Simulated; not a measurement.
# O6Mg2Ge2, PBE: a self-consistent calculation at fixed positions

Program: an electronic-structure code (development build), plane waves with its own PAW datasets. The cell is a known structure type with other elements put in, at an estimated volume. It was generated, and needn't be a real material.

## Input

Lengths are in Å, energies in eV and positions fractional. Keys for the starting density, mixing and convergence are left out.

```yaml
crystal:
  lattice:
    - [2.419467, 4.19064, 0.0]
    - [-2.419467, 4.19064, 0.0]
    - [0.0, -2.793757, 4.723656]
  atoms:
    - { symbol: O, position: [0.5621, 0.9638, 0.7149] }
    - { symbol: O, position: [0.189, 0.5621, 0.7149] }
    - { symbol: O, position: [0.9638, 0.189, 0.7149] }
    - { symbol: O, position: [0.4379, 0.0362, 0.2851] }
    - { symbol: O, position: [0.811, 0.4379, 0.2851] }
    - { symbol: O, position: [0.0362, 0.811, 0.2851] }
    - { symbol: Mg, position: [0.36694, 0.36694, 0.10082] }
    - { symbol: Mg, position: [0.63306, 0.63306, 0.89918] }
    - { symbol: Ge, position: [0.15927, 0.15927, 0.47781] }
    - { symbol: Ge, position: [0.84073, 0.84073, 0.52219] }
kpoints:
  mp_grid: { grid: [5, 5, 4], shift: [0.0, 0.0, 0.0] }
magnetization:
  spin_polarized: false
scf:
  occupations: { method: fermi_dirac, width: 0.0694 }
  lower_state_search: "off"
hamiltonian:
  pseudopotentials: { kind: paw }
  xc: pbe
basis:
  ecutwfc: 420
```

## Result

- Free energy: -15846.4604 eV per cell, -1584.6460 eV per atom (its zero depends on the PAW datasets)
- Energy extrapolated to zero smearing: -15846.4604 eV per cell
- Valence electrons: 84
- k-points at the start of the run: 51
- Spin: not polarised

Electrons near each atom are the smooth valence density's integral over a sphere (radii in Å: O 0.95, Mg 1.40, Ge 1.40). The spheres may overlap, only waves up to 11 Å⁻¹ are summed, and the values aren't ionic charges.

| Atom | Electrons |
|---|---|
| O 1 | 5.90 |
| O 2 | 5.90 |
| O 3 | 5.90 |
| O 4 | 5.90 |
| O 5 | 5.90 |
| O 6 | 5.90 |
| Mg 7 | 9.32 |
| Mg 8 | 9.32 |
| Ge 9 | 15.66 |
| Ge 10 | 15.66 |

Long-wave Fourier components of the smooth valence density, as its integral over the cell times exp(-iG·r), in electrons:

| h k l | d, Å | Re | Im |
|---|---|---|---|
| 0 0 1 | 4.724 | -16.5 | 0.00 |
| 0 1 0 | 4.019 | 5.55 | 0.00 |
| 1 1 -1 | 4.019 | 5.55 | 0.00 |
| 1 0 0 | 4.019 | 5.55 | 0.00 |
| 0 1 -1 | 3.607 | -14.2 | 0.00 |
| 1 1 0 | 3.607 | -14.2 | 0.00 |
| 1 0 -1 | 3.607 | -14.2 | 0.00 |
| 0 1 1 | 2.705 | -23.0 | 0.00 |
| 1 1 -2 | 2.705 | -23.0 | 0.00 |
| 1 0 1 | 2.705 | -23.0 | 0.00 |
| 1 2 -1 | 2.420 | 19.1 | 0.00 |
| 1 -1 0 | 2.420 | 19.1 | 0.00 |
| 2 1 -1 | 2.420 | 19.1 | 0.00 |
| 0 0 2 | 2.362 | -0.67 | 0.00 |

This state isn't known to be the ground state.
